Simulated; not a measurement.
# Pb4Te4, PBE: a self-consistent calculation at fixed positions

Program: an electronic-structure code (development build), plane waves with its own PAW datasets. The cell is disordered. It was generated, and needn't be a real material.

## Input

Lengths are in Å, energies in eV and positions fractional. Keys for the starting density, mixing and convergence are left out.

```yaml
crystal:
  lattice:
    - [5.855522, 1.275243, 5.038348]
    - [0.550701, 6.95993, 0.208791]
    - [-2.314903, -0.022065, 4.964645]
  atoms:
    - { symbol: Pb, position: [0.810658, 0.281828, 0.391345] }
    - { symbol: Pb, position: [0.616784, 0.768513, 0.506422] }
    - { symbol: Pb, position: [0.260506, 0.230264, 0.309953] }
    - { symbol: Pb, position: [0.215651, 0.883284, 0.925048] }
    - { symbol: Te, position: [0.528906, 0.519288, 0.061276] }
    - { symbol: Te, position: [0.036103, 0.466248, 0.871228] }
    - { symbol: Te, position: [0.687838, 0.016621, 0.996716] }
    - { symbol: Te, position: [0.015502, 0.82485, 0.497969] }
kpoints:
  mp_grid: { grid: [3, 3, 4], shift: [0.0, 0.5, 0.0] }
magnetization:
  spin_polarized: false
scf:
  occupations: { method: fermi_dirac }
  lower_state_search: "off"
hamiltonian:
  pseudopotentials: { kind: paw }
  xc: pbe
basis:
  ecutwfc: 420
```

## Result

- Free energy: -75545.5597 eV per cell, -9443.1950 eV per atom (its zero depends on the PAW datasets)
- Energy extrapolated to zero smearing: -75545.4900 eV per cell
- Valence electrons: 120
- k-points at the start of the run: 19
- Spin: not polarised

Electrons near each atom are the smooth valence density's integral over a sphere (radii in Å: Pb 1.40, Te 1.40). The spheres may overlap, only waves up to 11 Å⁻¹ are summed, and the values aren't ionic charges.

| Atom | Electrons |
|---|---|
| Pb 1 | 11.87 |
| Pb 2 | 11.90 |
| Pb 3 | 11.88 |
| Pb 4 | 11.89 |
| Te 5 | 14.00 |
| Te 6 | 13.97 |
| Te 7 | 14.00 |
| Te 8 | 14.01 |

Long-wave Fourier components of the smooth valence density, as its integral over the cell times exp(-iG·r), in electrons:

| h k l | d, Å | Re | Im |
|---|---|---|---|
| 1 0 0 | 7.302 | 5.99 | 6.63 |
| 0 1 0 | 6.758 | 1.97 | 6.15 |
| 1 1 0 | 5.733 | 1.68 | -0.53 |
| 0 0 1 | 5.263 | 7.58 | -7.08 |
| 1 0 1 | 4.973 | -10.1 | 5.42 |
| 1 -1 0 | 4.433 | 0.65 | 3.29 |
| 0 1 -1 | 4.322 | 9.89 | -4.78 |
| 1 1 1 | 4.205 | 1.64 | -1.79 |
| 0 1 1 | 4.001 | -21.3 | -5.40 |
| 1 -1 1 | 3.832 | -13.1 | -8.52 |
| 1 0 -1 | 3.799 | -15.0 | -16.5 |
| 2 0 0 | 3.651 | 0.62 | -23.7 |
| 2 1 0 | 3.616 | -9.21 | 15.0 |
| 1 1 -1 | 3.616 | 6.04 | 8.94 |

This state isn't known to be the ground state.
